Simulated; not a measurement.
# Se4Nd2, B3LYP: a self-consistent calculation at fixed positions

Program: an electronic-structure code (development build), plane waves with its own PAW datasets. The cell is a known structure type with other elements put in, at an estimated volume. It was generated, and needn't be a real material.

## Input

Lengths are in Å, energies in eV and positions fractional. Keys for the starting density, mixing and convergence are left out.

```yaml
crystal:
  lattice:
    - [4.20530119, 0.0, 0.0]
    - [0.0, 4.20530119, 0.0]
    - [0.0, 0.0, 8.59232488]
  atoms:
    - { symbol: Se, position: [0.0, 0.0, 0.0] }
    - { symbol: Se, position: [0.5, 0.5, 0.0] }
    - { symbol: Se, position: [0.5, 0.0, 0.63] }
    - { symbol: Se, position: [0.0, 0.5, 0.37] }
    - { symbol: Nd, position: [0.5, 0.0, 0.27], spin: 3.0 }
    - { symbol: Nd, position: [0.0, 0.5, 0.73], spin: 3.0 }
kpoints:
  mp_grid: { grid: [3, 3, 1], shift: [0, 0, 0] }
magnetization:
  spin_polarized: true
scf:
  occupations: { method: methfessel_paxton, width: 0.0554 }
hamiltonian:
  pseudopotentials: { kind: paw }
  xc: b3lyp
total_charge: 2
basis:
  ecutwfc: 420
```

## Result

The hybrid ran on the mesh above. Its free energy and density were then corrected to a 4×4×2 mesh, by adding the change that a BLYP run showed between the two meshes.

- Free energy: -36638.6142 eV per cell, -6106.4357 eV per atom (its zero depends on the PAW datasets)
- Valence electrons: 90
- Spin: collinear
- Total spin moment of the cell: about 4.4 μB

Electrons near each atom are the smooth valence density's integral over a sphere (radii in Å: Se 1.40, Nd 1.40). The spheres may overlap, only waves up to 11 Å⁻¹ are summed, and the values aren't ionic charges. The spin moments are the program's own, from other spheres that don't overlap.

| Atom | Electrons | Spin moment, μB |
|---|---|---|
| Se 1 | 14.71 | -0.30 |
| Se 2 | 14.71 | -0.30 |
| Se 3 | 14.93 | -0.35 |
| Se 4 | 14.93 | -0.35 |
| Nd 5 | 11.21 | 2.98 |
| Nd 6 | 11.21 | 2.98 |

Long-wave Fourier components of the smooth valence density, as its integral over the cell times exp(-iG·r), in electrons:

| h k l | d, Å | Re | Im |
|---|---|---|---|
| 0 0 1 | 8.592 | 6.21 | 0.00 |
| 0 0 2 | 4.296 | 6.44 | 0.00 |
| 0 1 1 | 3.777 | 0.00 | 1.85 |
| 0 1 -1 | 3.777 | 0.00 | -1.85 |
| 1 0 1 | 3.777 | 0.00 | -1.85 |
| 1 0 -1 | 3.777 | 0.00 | 1.85 |
| 0 1 2 | 3.005 | -0.01 | -18.6 |
| 0 1 -2 | 3.005 | 0.01 | 18.6 |
| 1 0 2 | 3.005 | 0.00 | 18.6 |
| 1 0 -2 | 3.005 | 0.00 | -18.6 |
| 1 1 0 | 2.974 | -12.8 | 0.00 |
| 1 -1 0 | 2.974 | -12.8 | 0.00 |
| 0 0 3 | 2.864 | 41.4 | 0.00 |
| 1 1 1 | 2.810 | 36.5 | 0.00 |

This state isn't known to be the ground state. A hybrid can settle in a wrong state on a partly filled d or f shell, so these values are doubtful.
